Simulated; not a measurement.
# Cu2Al2O4, r2SCAN: a self-consistent calculation at fixed positions

Program: an electronic-structure code (development build), plane waves with its own PAW datasets. The cell is strained, with displaced atoms. It was generated, and needn't be a real material.

## Input

Lengths are in Å, energies in eV and positions fractional. Keys for the starting density, mixing and convergence are left out.

```yaml
crystal:
  lattice:
    - [2.848686, -0.049867, -0.079814]
    - [-1.467529, 2.44078, 0.047648]
    - [-0.319164, 0.035744, 11.694613]
  atoms:
    - { symbol: Cu, position: [0.356271, 0.653314, 0.251349] }
    - { symbol: Cu, position: [0.644135, 0.315839, 0.759933] }
    - { symbol: Al, position: [0.915684, 0.877069, 0.011374] }
    - { symbol: Al, position: [0.030081, 0.975367, 0.496888] }
    - { symbol: O, position: [0.302933, 0.687827, 0.079814] }
    - { symbol: O, position: [0.660815, 0.31278, 0.58819] }
    - { symbol: O, position: [0.39246, 0.670893, 0.421239] }
    - { symbol: O, position: [0.65599, 0.326665, 0.917951] }
kpoints:
  mp_grid: { grid: [7, 7, 2], shift: [0.0, 0.0, 0.5] }
magnetization:
  spin_polarized: true
scf:
  occupations: { method: fermi_dirac }
hamiltonian:
  pseudopotentials: { kind: paw }
  xc: r2scan
basis:
  ecutwfc: 500
```

## Result

- Free energy: -16623.5829 eV per cell, -2077.9479 eV per atom (its zero depends on the PAW datasets)
- Energy extrapolated to zero smearing: -16623.5728 eV per cell
- Valence electrons: 68
- k-points at the start of the run: 49
- Spin: collinear, with every site's spin moment under 0.01 μB

Electrons near each atom are the smooth valence density's integral over a sphere (radii in Å: Cu 1.40, Al 1.40, O 0.95). The spheres may overlap, only waves up to 11 Å⁻¹ are summed, and the values aren't ionic charges.

| Atom | Electrons |
|---|---|
| Cu 1 | 18.52 |
| Cu 2 | 18.69 |
| Al 3 | 4.85 |
| Al 4 | 4.23 |
| O 5 | 5.98 |
| O 6 | 5.85 |
| O 7 | 5.92 |
| O 8 | 5.89 |

Long-wave Fourier components of the smooth valence density, as the integral over the cell of the density times exp(-iG·r), in electrons:

| h k l | d, Å | Re | Im |
|---|---|---|---|
| 0 0 1 | 11.681 | 1.08 | 0.17 |
| 0 0 2 | 5.840 | -19.6 | 2.04 |
| 0 0 3 | 3.894 | -2.09 | 0.13 |
| 0 0 4 | 2.920 | 20.8 | -3.73 |
| 1 -1 0 | 2.489 | -17.7 | 0.71 |
| 1 -1 -1 | 2.460 | -32.6 | 0.48 |
| 0 1 0 | 2.415 | -19.0 | -1.06 |
| 1 0 0 | 2.414 | -24.3 | 0.44 |
| 1 -1 1 | 2.410 | 28.0 | -4.85 |
| 1 0 -1 | 2.385 | 27.3 | -0.23 |
| 0 1 1 | 2.367 | 28.6 | 1.55 |
| 0 1 -1 | 2.362 | -29.2 | -2.61 |
| 1 0 1 | 2.343 | -25.0 | -0.31 |
| 0 0 5 | 2.336 | 3.66 | -1.78 |

This state isn't known to be the ground state.
